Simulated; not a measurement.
# Ti2Te2Se, PBE: a self-consistent calculation at fixed positions

Program: an electronic-structure code (development build), plane waves with its own PAW datasets. The cell is a known structure type with other elements put in, then strained and with its atoms displaced. It was generated, and needn't be a real material.

## Input

Lengths are in Å, energies in eV and positions fractional. Keys for the starting density, mixing and convergence are left out.

```yaml
crystal:
  lattice:
    - [2.044204, 3.398991, -0.049211]
    - [-1.818577, 3.268725, -0.007761]
    - [-0.173973, -2.300949, 9.483709]
  atoms:
    - { symbol: Ti, position: [0.456043, 0.408063, 0.215899] }
    - { symbol: Ti, position: [0.513492, 0.601236, 0.816638] }
    - { symbol: Te, position: [0.83203, 0.69787, 0.381348] }
    - { symbol: Te, position: [0.199633, 0.224123, 0.658601] }
    - { symbol: Se, position: [0.937523, 0.055337, 0.00957] }
kpoints:
  mp_grid: { grid: [5, 6, 2], shift: [0.5, 0.5, 0.5] }
magnetization:
  spin_polarized: false
scf:
  occupations: { method: fermi_dirac, width: 0.0697 }
  lower_state_search: "off"
hamiltonian:
  pseudopotentials: { kind: paw }
  xc: pbe
basis:
  ecutwfc: 420
```

## Result

- Free energy: -24430.4654 eV per cell, -4886.0931 eV per atom (its zero depends on the PAW datasets)
- Energy extrapolated to zero smearing: -24430.4025 eV per cell
- Valence electrons: 72
- k-points at the start of the run: 30
- Spin: not polarised

Electrons near each atom are the smooth valence density's integral over a sphere (radii in Å: Ti 1.40, Te 1.40, Se 1.40). The spheres may overlap, only waves up to 11 Å⁻¹ are summed, and the values aren't ionic charges.

| Atom | Electrons |
|---|---|
| Ti 1 | 10.78 |
| Ti 2 | 10.86 |
| Te 3 | 14.27 |
| Te 4 | 14.30 |
| Se 5 | 15.01 |

Long-wave Fourier components of the smooth valence density, as its integral over the cell times exp(-iG·r), in electrons:

| h k l | d, Å | Re | Im |
|---|---|---|---|
| 0 0 1 | 9.462 | 3.02 | 0.79 |
| 0 0 2 | 4.731 | -5.82 | 2.59 |
| 1 0 0 | 3.402 | 3.58 | 2.20 |
| 1 0 -1 | 3.362 | -11.4 | 4.21 |
| 1 1 -1 | 3.311 | 11.6 | 1.97 |
| 1 1 0 | 3.229 | 3.55 | -1.52 |
| 0 1 0 | 3.225 | -3.51 | -3.94 |
| 0 1 -1 | 3.155 | 2.10 | -7.95 |
| 0 0 3 | 3.154 | 15.3 | -4.59 |
| 1 0 1 | 3.063 | 11.8 | 1.78 |
| 1 1 -2 | 3.031 | 5.38 | 1.50 |
| 1 0 -2 | 2.976 | 37.2 | 11.5 |
| 0 1 1 | 2.960 | 13.7 | -1.00 |
| 1 1 1 | 2.851 | 38.1 | -0.30 |

This state isn't known to be the ground state.
